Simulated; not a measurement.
# Li2Be2B3O5, a composed functional: a self-consistent calculation at fixed positions

Program: an electronic-structure code (development build), plane waves with its own PAW datasets. The cell is a crystal's, with a point defect. It was generated, and needn't be a real material.

## Input

Lengths are in Å, energies in eV and positions fractional. Keys for the starting density, mixing and convergence are left out.

```yaml
crystal:
  lattice:
    - [4.62969, 0.000236, -0.000124]
    - [2.272411, 4.102313, -0.000193]
    - [1.821754, 1.492727, 5.407856]
  atoms:
    - { symbol: Li, position: [0.745595, 0.134026, 0.160261] }
    - { symbol: Li, position: [0.248106, 0.876907, 0.840134] }
    - { symbol: Be, position: [0.362933, 0.723681, 0.341215] }
    - { symbol: Be, position: [0.64769, 0.27034, 0.655845] }
    - { symbol: B, position: [0.069096, 0.407275, 0.270632] }
    - { symbol: B, position: [0.929834, 0.606213, 0.727025] }
    - { symbol: O, position: [0.128636, 0.68468, 0.208204] }
    - { symbol: O, position: [0.876261, 0.307485, 0.794625] }
    - { symbol: O, position: [0.326907, 0.101498, 0.258586] }
    - { symbol: B, position: [0.665395, 0.907031, 0.741613] }
    - { symbol: O, position: [0.252584, 0.576823, 0.661492] }
    - { symbol: O, position: [0.748925, 0.423584, 0.337873] }
kpoints:
  mp_grid: { grid: [5, 5, 4], shift: [0.0, 0.0, 0.5] }
magnetization:
  spin_polarized: false
scf:
  occupations: { method: fermi_dirac }
  lower_state_search: "off"
hamiltonian:
  pseudopotentials: { kind: paw }
  xc: { exchange: { slater: 0.26, rpw86: 0.74 }, correlation: vwn5 }
basis:
  ecutwfc: 420
```

## Result

- Free energy: -3961.5547 eV per cell, -330.1296 eV per atom (its zero depends on the PAW datasets)
- Energy extrapolated to zero smearing: -3961.4875 eV per cell
- Valence electrons: 49
- k-points at the start of the run: 50
- Spin: not polarised

Electrons near each atom are the smooth valence density's integral over a sphere (radii in Å: Li 1.40, Be 1.31, B 1.15, O 0.95). The spheres may overlap, only waves up to 11 Å⁻¹ are summed, and the values aren't ionic charges.

| Atom | Electrons |
|---|---|
| Li 1 | 3.61 |
| Li 2 | 3.55 |
| Be 3 | 4.26 |
| Be 4 | 4.04 |
| B 5 | 5.47 |
| B 6 | 4.92 |
| O 7 | 5.99 |
| O 8 | 5.91 |
| O 9 | 5.98 |
| B 10 | 3.42 |
| O 11 | 5.97 |
| O 12 | 6.00 |

Long-wave Fourier components of the smooth valence density, as its integral over the cell times exp(-iG·r), in electrons:

| h k l | d, Å | Re | Im |
|---|---|---|---|
| 0 0 1 | 5.408 | -2.67 | -3.08 |
| 1 0 0 | 3.998 | 5.59 | -2.70 |
| 0 1 0 | 3.954 | -7.05 | -2.12 |
| 1 1 1 | 3.831 | -0.47 | 2.71 |
| 0 1 1 | 3.695 | 3.32 | -2.15 |
| 1 1 0 | 3.688 | 3.65 | -1.02 |
| 1 0 1 | 3.491 | -1.02 | 1.66 |
| 1 0 -1 | 2.996 | 4.49 | -1.41 |
| 0 1 -1 | 2.851 | 6.29 | 1.95 |
| 1 1 2 | 2.761 | 15.1 | 0.73 |
| 0 0 2 | 2.704 | -20.6 | 0.30 |
| 1 1 -1 | 2.606 | 0.36 | -2.57 |
| 0 1 2 | 2.574 | 7.13 | 2.07 |
| 1 0 2 | 2.426 | -9.24 | 2.51 |

This state isn't known to be the ground state.
